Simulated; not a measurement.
# Pt6Ge2, a composed functional: a self-consistent calculation at fixed positions

Program: an electronic-structure code (development build), plane waves with its own PAW datasets. The cell is a known structure type with other elements put in, at an estimated volume. It was generated, and needn't be a real material.

## Input

Lengths are in Å, energies in eV and positions fractional. Keys for the starting density, mixing and convergence are left out.

```yaml
crystal:
  lattice:
    - [5.420874, 0.0, 0.0]
    - [0.0, 4.341967, 0.0]
    - [0.0, 0.0, 4.709021]
  atoms:
    - { symbol: Pt, position: [0.0, 0.25, 0.6631] }
    - { symbol: Pt, position: [0.5, 0.25, 0.6631] }
    - { symbol: Pt, position: [0.5, 0.75, 0.3369] }
    - { symbol: Pt, position: [0.0, 0.75, 0.3369] }
    - { symbol: Pt, position: [0.25, 0.75, 0.8277] }
    - { symbol: Pt, position: [0.75, 0.25, 0.1723] }
    - { symbol: Ge, position: [0.25, 0.25, 0.1687] }
    - { symbol: Ge, position: [0.75, 0.75, 0.8313] }
kpoints:
  mp_grid: { grid: [4, 4, 4], shift: [0.0, 0.5, 0.0] }
magnetization:
  spin_polarized: false
scf:
  occupations: { method: fermi_dirac }
  lower_state_search: "off"
hamiltonian:
  pseudopotentials: { kind: paw }
  xc: { exchange: pbe, correlation: vwn5 }
basis:
  ecutwfc: 420
```

## Result

- Free energy: -84349.3736 eV per cell, -10543.6717 eV per atom (its zero depends on the PAW datasets)
- Energy extrapolated to zero smearing: -84349.2871 eV per cell
- Valence electrons: 136
- k-points at the start of the run: 18
- Spin: not polarised

Electrons near each atom are the smooth valence density's integral over a sphere (radii in Å: Pt 1.40, Ge 1.40). The spheres may overlap, only waves up to 11 Å⁻¹ are summed, and the values aren't ionic charges.

| Atom | Electrons |
|---|---|
| Pt 1 | 17.41 |
| Pt 2 | 17.41 |
| Pt 3 | 17.41 |
| Pt 4 | 17.41 |
| Pt 5 | 17.40 |
| Pt 6 | 17.40 |
| Ge 7 | 13.29 |
| Ge 8 | 13.29 |

Long-wave Fourier components of the smooth valence density, as its integral over the cell times exp(-iG·r), in electrons:

| h k l | d, Å | Re | Im |
|---|---|---|---|
| 0 0 1 | 4.709 | -5.09 | 0.00 |
| 1 0 1 | 3.555 | 3.69 | 0.00 |
| 1 0 -1 | 3.555 | -3.69 | 0.00 |
| 1 1 0 | 3.389 | 3.59 | 0.00 |
| 1 -1 0 | 3.389 | -3.59 | 0.00 |
| 0 1 1 | 3.192 | 1.61 | 0.00 |
| 0 1 -1 | 3.192 | -1.61 | 0.00 |
| 1 1 1 | 2.751 | 0.47 | 0.00 |
| 1 1 -1 | 2.751 | 0.47 | 0.00 |
| 1 -1 1 | 2.751 | -0.47 | 0.00 |
| 1 -1 -1 | 2.751 | -0.47 | 0.00 |
| 2 0 0 | 2.710 | 1.53 | 0.00 |
| 0 0 2 | 2.354 | -33.1 | 0.00 |
| 2 0 1 | 2.349 | -33.0 | 0.00 |

This state isn't known to be the ground state.
